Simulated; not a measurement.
# Pd4Yb3Mg4, r2SCAN: a self-consistent calculation at fixed positions

Program: an electronic-structure code (development build), plane waves with its own PAW datasets. The cell is a crystal's, with a point defect. It was generated, and needn't be a real material.

## Input

Lengths are in Å, energies in eV and positions fractional. Keys for the starting density, mixing and convergence are left out.

```yaml
crystal:
  lattice:
    - [7.147566, -0.059222, -0.001658]
    - [-0.034985, 4.162335, 0.001327]
    - [-0.001941, 0.00263, 8.670663]
  atoms:
    - { symbol: Pd, position: [0.271739, 0.240944, 0.370916] }
    - { symbol: Pd, position: [0.226028, 0.77504, 0.871766] }
    - { symbol: Pd, position: [0.768066, 0.247015, 0.128357] }
    - { symbol: Pd, position: [0.731865, 0.756527, 0.627721] }
    - { symbol: Yb, position: [0.038949, 0.267819, 0.671131] }
    - { symbol: Yb, position: [0.540492, 0.241114, 0.82768] }
    - { symbol: Yb, position: [0.969428, 0.755391, 0.328551] }
    - { symbol: Mg, position: [0.136019, 0.241738, 0.068671] }
    - { symbol: Mg, position: [0.355633, 0.750553, 0.566742] }
    - { symbol: Mg, position: [0.632084, 0.240953, 0.437903] }
    - { symbol: Mg, position: [0.865634, 0.755564, 0.939059] }
kpoints:
  mp_grid: { grid: [3, 4, 2], shift: [0.5, 0.0, 0.5] }
magnetization:
  spin_polarized: false
scf:
  occupations: { method: fermi_dirac }
  lower_state_search: standard
hamiltonian:
  pseudopotentials: { kind: paw }
  xc: r2scan
basis:
  ecutwfc: 500
```

## Result

- Free energy: -77071.5189 eV per cell, -7006.5017 eV per atom (its zero depends on the PAW datasets)
- Energy extrapolated to zero smearing: -77071.3213 eV per cell
- Valence electrons: 184
- k-points at the start of the run: 12
- Spin: not polarised

Electrons near each atom are the smooth valence density's integral over a sphere (radii in Å: Pd 1.40, Yb 1.40, Mg 1.40). The spheres may overlap, only waves up to 11 Å⁻¹ are summed, and the values aren't ionic charges.

| Atom | Electrons |
|---|---|
| Pd 1 | 17.31 |
| Pd 2 | 17.35 |
| Pd 3 | 17.28 |
| Pd 4 | 17.37 |
| Yb 5 | 22.02 |
| Yb 6 | 21.99 |
| Yb 7 | 22.00 |
| Mg 8 | 8.99 |
| Mg 9 | 9.04 |
| Mg 10 | 8.99 |
| Mg 11 | 9.05 |

Long-wave Fourier components of the smooth valence density, as its integral over the cell times exp(-iG·r), in electrons:

| h k l | d, Å | Re | Im |
|---|---|---|---|
| 0 0 1 | 8.671 | -10.9 | 19.7 |
| 1 0 0 | 7.147 | 22.2 | 3.99 |
| 1 0 -1 | 5.516 | -5.65 | 20.9 |
| 1 0 1 | 5.514 | 1.07 | -14.2 |
| 0 0 2 | 4.335 | -12.3 | 15.1 |
| 0 1 0 | 4.162 | 4.71 | -19.1 |
| 0 1 1 | 3.753 | -0.70 | -9.01 |
| 0 1 -1 | 3.751 | 4.87 | -8.07 |
| 1 0 -2 | 3.707 | -35.6 | 13.1 |
| 1 0 2 | 3.706 | 16.5 | -16.2 |
| 1 -1 0 | 3.623 | 1.20 | -19.9 |
| 2 0 0 | 3.573 | -7.20 | -11.0 |
| 1 1 0 | 3.571 | -5.21 | 17.8 |
| 1 -1 -1 | 3.344 | -3.98 | -2.90 |

This state isn't known to be the ground state.
